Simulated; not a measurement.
# IEuS2, a composed functional: a self-consistent calculation at fixed positions

Program: an electronic-structure code (development build), plane waves with its own PAW datasets. The cell is a known structure type with other elements put in, at an estimated volume. It was generated, and needn't be a real material.

## Input

Lengths are in Å, energies in eV and positions fractional. Keys for the starting density, mixing and convergence are left out.

```yaml
crystal:
  lattice:
    - [2.27171908, 3.93472947, 0.0]
    - [-2.27171908, 3.93472947, 0.0]
    - [0.0, -2.62315331, 7.12180754]
  atoms:
    - { symbol: I, position: [0.0, 0.0, 0.0] }
    - { symbol: Eu, position: [0.5, 0.5, 0.5] }
    - { symbol: S, position: [0.108, 0.108, 0.324] }
    - { symbol: S, position: [0.892, 0.892, 0.676] }
kpoints:
  mp_grid: { grid: [5, 5, 3], shift: [0.5, 0.5, 0.5] }
magnetization:
  spin_polarized: false
scf:
  occupations: { method: gaussian, width: 0.0176 }
  lower_state_search: "off"
hamiltonian:
  pseudopotentials: { kind: paw }
  xc:
    exchange: { pbe: { weight: 1.0, kappa: 1.084, mu: 0.2442 } }
    correlation: pbesol
basis:
  ecutwfc: 420
```

## Result

- Free energy: -18184.3323 eV per cell, -4546.0831 eV per atom (its zero depends on the PAW datasets)
- Energy extrapolated to zero smearing: -18184.3323 eV per cell
- Valence electrons: 46
- k-points at the start of the run: 24
- Spin: not polarised

Electrons near each atom are the smooth valence density's integral over a sphere (radii in Å: I 1.40, Eu 1.40, S 1.32). The spheres may overlap, only waves up to 11 Å⁻¹ are summed, and the values aren't ionic charges.

| Atom | Electrons |
|---|---|
| I 1 | 15.30 |
| Eu 2 | 14.64 |
| S 3 | 5.51 |
| S 4 | 5.51 |

Long-wave Fourier components of the smooth valence density, as its integral over the cell times exp(-iG·r), in electrons:

| h k l | d, Å | Re | Im |
|---|---|---|---|
| 0 0 1 | 7.122 | -4.34 | 0.00 |
| 0 1 0 | 3.870 | 6.37 | 0.00 |
| 1 0 0 | 3.870 | 6.37 | 0.00 |
| 1 1 -1 | 3.870 | 6.37 | 0.00 |
| 0 1 -1 | 3.692 | 24.4 | 0.00 |
| 1 0 -1 | 3.692 | 24.4 | 0.00 |
| 1 1 0 | 3.692 | 24.4 | 0.00 |
| 0 0 2 | 3.561 | 18.8 | 0.00 |
| 1 1 -2 | 3.168 | 15.3 | 0.00 |
| 0 1 1 | 3.168 | 15.3 | 0.00 |
| 1 0 1 | 3.168 | 15.3 | 0.00 |
| 0 1 -2 | 2.894 | -4.51 | 0.00 |
| 1 0 -2 | 2.894 | -4.51 | 0.00 |
| 1 1 1 | 2.894 | -4.51 | 0.00 |

A later search on this cell and these settings reached a state 12 meV per atom lower, so the state above isn't the ground state.
